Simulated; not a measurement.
# C2ONH7, r2SCAN: a self-consistent calculation at fixed positions

Program: an electronic-structure code (development build), plane waves with its own PAW datasets. The system is an isolated atom, molecule or cluster in a periodic box.

## Input

Lengths are in Å, energies in eV and positions fractional. Keys for the starting density, mixing and convergence are left out.

```yaml
crystal:
  lattice:
    - [16.566908, 0.0, 0.0]
    - [0.0, 14.432123, 0.0]
    - [0.0, 0.0, 14.41606]
  atoms:
    - { symbol: C, position: [0.589665063, 0.460124152, 0.467692156] }
    - { symbol: O, position: [0.539983406, 0.524258997, 0.512686439] }
    - { symbol: "N", position: [0.470669943, 0.478585896, 0.52972612] }
    - { symbol: C, position: [0.409435232, 0.548970982, 0.545185167] }
    - { symbol: H, position: [0.648731703, 0.494627296, 0.449822302] }
    - { symbol: H, position: [0.604199399, 0.403227557, 0.508651316] }
    - { symbol: H, position: [0.564371113, 0.435326713, 0.403676828] }
    - { symbol: H, position: [0.47606315, 0.448089497, 0.590197739] }
    - { symbol: H, position: [0.398389331, 0.588387522, 0.48048609] }
    - { symbol: H, position: [0.42749736, 0.596772443, 0.596323172] }
    - { symbol: H, position: [0.351268297, 0.520324922, 0.563111299] }
kpoints:
  mp_grid: { grid: [1, 1, 1], shift: [0.0, 0.0, 0.0] }
magnetization:
  spin_polarized: false
scf:
  occupations: { method: fermi_dirac }
  lower_state_search: "off"
hamiltonian:
  pseudopotentials: { kind: paw }
  xc: r2scan
basis:
  ecutwfc: 500
```

## Result

- Free energy: -1566.7553 eV per cell, -142.4323 eV per atom (its zero depends on the PAW datasets)
- Energy extrapolated to zero smearing: -1566.7553 eV per cell
- Valence electrons: 26
- k-points at the start of the run: 1
- Spin: not polarised

Electrons near each atom are the smooth valence density's integral over a sphere (radii in Å: C 1.06, O 0.95, N 1.02, H 0.66). The spheres may overlap, only waves up to 11 Å⁻¹ are summed, and the values aren't ionic charges.

| Atom | Electrons |
|---|---|
| C 1 | 4.87 |
| O 2 | 6.09 |
| N 3 | 5.74 |
| C 4 | 4.78 |
| H 5 | 0.84 |
| H 6 | 0.96 |
| H 7 | 0.91 |
| H 8 | 1.06 |
| H 9 | 0.87 |
| H 10 | 0.94 |
| H 11 | 0.89 |

Long-wave Fourier components of the smooth valence density, as its integral over the cell times exp(-iG·r), in electrons:

| h k l | d, Å | Re | Im |
|---|---|---|---|
| 1 0 0 | 16.567 | -22.8 | 0.38 |
| 0 1 0 | 14.432 | -24.4 | 0.41 |
| 0 0 1 | 14.416 | -24.6 | 2.16 |
| 1 1 0 | 10.882 | 23.3 | -0.75 |
| 1 -1 0 | 10.882 | 19.6 | -0.14 |
| 1 0 1 | 10.875 | 23.5 | -2.50 |
| 1 0 -1 | 10.875 | 19.6 | 1.54 |
| 0 1 1 | 10.199 | 22.3 | -2.39 |
| 0 1 -1 | 10.199 | 23.9 | 1.64 |
| 1 1 1 | 8.685 | -23.1 | 2.77 |
| 1 1 -1 | 8.685 | -20.8 | -1.14 |
| 1 -1 1 | 8.685 | -21.1 | 2.04 |
| 1 -1 -1 | 8.685 | -16.1 | -1.57 |
| 2 0 0 | 8.284 | 14.8 | -0.72 |

This state isn't known to be the ground state.
